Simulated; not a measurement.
# Zn3As2, PBE: a self-consistent calculation at fixed positions

Program: an electronic-structure code (development build), plane waves with its own PAW datasets. The cell is a known structure type with other elements put in, then strained and with its atoms displaced. It was generated, and needn't be a real material.

## Input

Lengths are in Å, energies in eV and positions fractional. Keys for the starting density, mixing and convergence are left out.

```yaml
crystal:
  lattice:
    - [2.055195, 3.531025, -0.019372]
    - [-2.108691, 3.561911, -0.008754]
    - [-0.016784, -0.02567, 6.761209]
  atoms:
    - { symbol: Zn, position: [0.006073, 0.99803, 0.993886] }
    - { symbol: As, position: [0.334739, 0.346842, 0.229756] }
    - { symbol: As, position: [0.664528, 0.676747, 0.763949] }
    - { symbol: Zn, position: [0.319167, 0.339042, 0.621047] }
    - { symbol: Zn, position: [0.657008, 0.671777, 0.367201] }
kpoints:
  mp_grid: { grid: [5, 5, 3], shift: [0.5, 0.5, 0.0] }
magnetization:
  spin_polarized: false
scf:
  occupations: { method: cold, width: 0.0124 }
  lower_state_search: "off"
hamiltonian:
  pseudopotentials: { kind: paw }
  xc: pbe
basis:
  ecutwfc: 420
```

## Result

- Free energy: -19669.5945 eV per cell, -3933.9189 eV per atom (its zero depends on the PAW datasets)
- Energy extrapolated to zero smearing: -19669.5945 eV per cell
- Valence electrons: 66
- k-points at the start of the run: 38
- Spin: not polarised

Electrons near each atom are the smooth valence density's integral over a sphere (radii in Å: Zn 1.40, As 1.40). The spheres may overlap, only waves up to 11 Å⁻¹ are summed, and the values aren't ionic charges.

| Atom | Electrons |
|---|---|
| Zn 1 | 10.92 |
| As 2 | 14.08 |
| As 3 | 14.07 |
| Zn 4 | 11.23 |
| Zn 5 | 11.24 |

Long-wave Fourier components of the smooth valence density, as its integral over the cell times exp(-iG·r), in electrons:

| h k l | d, Å | Re | Im |
|---|---|---|---|
| 0 0 1 | 6.761 | -1.44 | -0.08 |
| 0 1 0 | 3.614 | -11.5 | 1.28 |
| 1 0 0 | 3.567 | -11.1 | -1.04 |
| 1 1 0 | 3.546 | -10.9 | 0.16 |
| 0 0 2 | 3.381 | -12.7 | -0.18 |
| 0 1 1 | 3.188 | 6.46 | 1.54 |
| 0 1 -1 | 3.187 | 20.7 | -1.47 |
| 1 0 -1 | 3.166 | 20.4 | -1.14 |
| 1 1 -1 | 3.151 | 6.28 | 1.27 |
| 1 0 1 | 3.144 | 6.27 | 1.44 |
| 1 1 1 | 3.130 | 21.0 | -1.12 |
| 0 1 2 | 2.469 | 0.19 | -0.03 |
| 0 1 -2 | 2.468 | 32.2 | -3.22 |
| 1 0 -2 | 2.464 | 32.4 | -1.28 |

This state isn't known to be the ground state.
